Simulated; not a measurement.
# H2SPd2Ca, a composed functional: a self-consistent calculation at fixed positions

Program: an electronic-structure code (development build), plane waves with its own PAW datasets. The cell is a stack of two films. It was generated, and needn't be a real material.

## Input

Lengths are in Å, energies in eV and positions fractional. Keys for the starting density, mixing and convergence are left out.

```yaml
crystal:
  lattice:
    - [4.090728, -0.006107, -0.013301]
    - [0.006107, -4.101442, -0.005459]
    - [-0.026725, 0.010969, 8.228931]
  atoms:
    - { symbol: H, position: [0.413292, 0.105682, 0.261662] }
    - { symbol: H, position: [0.017535, 0.575525, 0.25575] }
    - { symbol: S, position: [0.987229, 0.068707, 0.110157] }
    - { symbol: Pd, position: [0.655302, 0.924062, 0.535929] }
    - { symbol: Pd, position: [0.131213, 0.391073, 0.544972] }
    - { symbol: Ca, position: [0.641975, 0.337796, 0.841668] }
kpoints:
  mp_grid: { grid: [5, 5, 3], shift: [0.5, 0.0, 0.5] }
magnetization:
  spin_polarized: false
scf:
  occupations: { method: cold, width: 0.0121 }
  lower_state_search: "off"
hamiltonian:
  pseudopotentials: { kind: paw }
  xc: { exchange: b88, correlation: pbe }
basis:
  ecutwfc: 420
```

## Result

- Free energy: -16736.6849 eV per cell, -2789.4475 eV per atom (its zero depends on the PAW datasets)
- Energy extrapolated to zero smearing: -16736.6848 eV per cell
- Valence electrons: 54
- k-points at the start of the run: 38
- Spin: not polarised

Electrons near each atom are the smooth valence density's integral over a sphere (radii in Å: H 0.66, S 1.32, Pd 1.40, Ca 1.40). The spheres may overlap, only waves up to 11 Å⁻¹ are summed, and the values aren't ionic charges.

| Atom | Electrons |
|---|---|
| H 1 | 0.41 |
| H 2 | 0.41 |
| S 3 | 5.00 |
| Pd 4 | 16.99 |
| Pd 5 | 17.00 |
| Ca 6 | 8.31 |

Long-wave Fourier components of the smooth valence density, as its integral over the cell times exp(-iG·r), in electrons:

| h k l | d, Å | Re | Im |
|---|---|---|---|
| 0 0 1 | 8.229 | -23.9 | 10.7 |
| 0 0 2 | 4.114 | 21.0 | -11.4 |
| 0 1 0 | 4.101 | 1.51 | -10.1 |
| 1 0 0 | 4.091 | 1.39 | 6.53 |
| 0 1 -1 | 3.675 | -5.59 | 2.95 |
| 1 0 -1 | 3.672 | 3.34 | 6.40 |
| 0 1 1 | 3.667 | 3.60 | -6.90 |
| 1 0 1 | 3.654 | -5.00 | -3.19 |
| 1 0 -2 | 2.910 | 6.59 | 6.85 |
| 0 1 -2 | 2.909 | 1.64 | 4.73 |
| 0 1 2 | 2.901 | 5.05 | -4.06 |
| 1 1 0 | 2.901 | -14.4 | 7.19 |
| 1 -1 0 | 2.892 | -2.53 | 17.8 |
| 1 0 2 | 2.892 | -1.32 | -6.69 |

This state isn't known to be the ground state.
